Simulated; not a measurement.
# Mg2Cr4O7, a composed functional: a self-consistent calculation at fixed positions

Program: an electronic-structure code (development build), plane waves with its own PAW datasets. The cell is a crystal's, with a point defect. It was generated, and needn't be a real material.

## Input

Lengths are in Å, energies in eV and positions fractional. Keys for the starting density, mixing and convergence are left out.

```yaml
crystal:
  lattice:
    - [-0.149997, 4.362764, 4.295856]
    - [4.165219, -0.100093, 4.245952]
    - [4.149502, 4.297143, -0.084376]
  atoms:
    - { symbol: Mg, position: [0.111844, 0.156057, 0.108557] }
    - { symbol: Mg, position: [0.911686, 0.851995, 0.869045] }
    - { symbol: Cr, position: [0.526567, 0.4608, 0.5191] }
    - { symbol: Cr, position: [0.983913, 0.505837, 0.512741] }
    - { symbol: Cr, position: [0.508316, 0.473906, 0.003487] }
    - { symbol: Cr, position: [0.497362, 0.006136, 0.514998] }
    - { symbol: O, position: [0.25033, 0.317923, 0.234648] }
    - { symbol: O, position: [0.299276, 0.757079, 0.732052] }
    - { symbol: O, position: [0.249836, 0.24941, 0.718337] }
    - { symbol: O, position: [0.755821, 0.284721, 0.70962] }
    - { symbol: O, position: [0.720759, 0.731583, 0.777226] }
    - { symbol: O, position: [0.283362, 0.715677, 0.258811] }
    - { symbol: O, position: [0.70399, 0.743746, 0.300316] }
kpoints:
  mp_grid: { grid: [4, 4, 4], shift: [0.0, 0.0, 0.5] }
magnetization:
  spin_polarized: false
scf:
  occupations: { method: fermi_dirac }
  lower_state_search: "off"
hamiltonian:
  pseudopotentials: { kind: paw }
  xc: { exchange: r2scan, correlation: pbe }
basis:
  ecutwfc: 500
```

## Result

- Free energy: -21363.8473 eV per cell, -1643.3729 eV per atom (its zero depends on the PAW datasets)
- Energy extrapolated to zero smearing: -21363.5964 eV per cell
- Valence electrons: 118
- k-points at the start of the run: 32
- Spin: not polarised

Electrons near each atom are the smooth valence density's integral over a sphere (radii in Å: Mg 1.40, Cr 1.40, O 0.95). The spheres may overlap, only waves up to 11 Å⁻¹ are summed, and the values aren't ionic charges.

| Atom | Electrons |
|---|---|
| Mg 1 | 9.15 |
| Mg 2 | 9.29 |
| Cr 3 | 13.65 |
| Cr 4 | 13.61 |
| Cr 5 | 13.76 |
| Cr 6 | 13.65 |
| O 7 | 5.77 |
| O 8 | 5.74 |
| O 9 | 5.78 |
| O 10 | 5.80 |
| O 11 | 5.72 |
| O 12 | 5.63 |
| O 13 | 5.70 |

Long-wave Fourier components of the smooth valence density, as its integral over the cell times exp(-iG·r), in electrons:

| h k l | d, Å | Re | Im |
|---|---|---|---|
| 1 0 0 | 5.077 | -15.1 | -2.82 |
| 0 1 0 | 4.996 | -18.4 | 0.92 |
| 0 0 1 | 4.974 | -14.6 | 9.26 |
| 1 1 1 | 4.843 | 16.1 | 5.25 |
| 1 0 1 | 4.377 | -2.48 | -3.84 |
| 1 1 0 | 4.311 | -4.94 | -2.51 |
| 0 1 1 | 4.229 | 2.95 | 2.28 |
| 1 -1 0 | 3.102 | 17.1 | -2.79 |
| 0 1 -1 | 3.085 | 9.21 | -1.36 |
| 1 0 -1 | 3.068 | 19.2 | -3.69 |
| 2 1 1 | 3.058 | -19.1 | -2.47 |
| 1 1 2 | 2.984 | -10.0 | 0.48 |
| 1 2 1 | 2.972 | -10.9 | -2.84 |
| 2 0 1 | 2.658 | -21.3 | -1.36 |

This state isn't known to be the ground state.
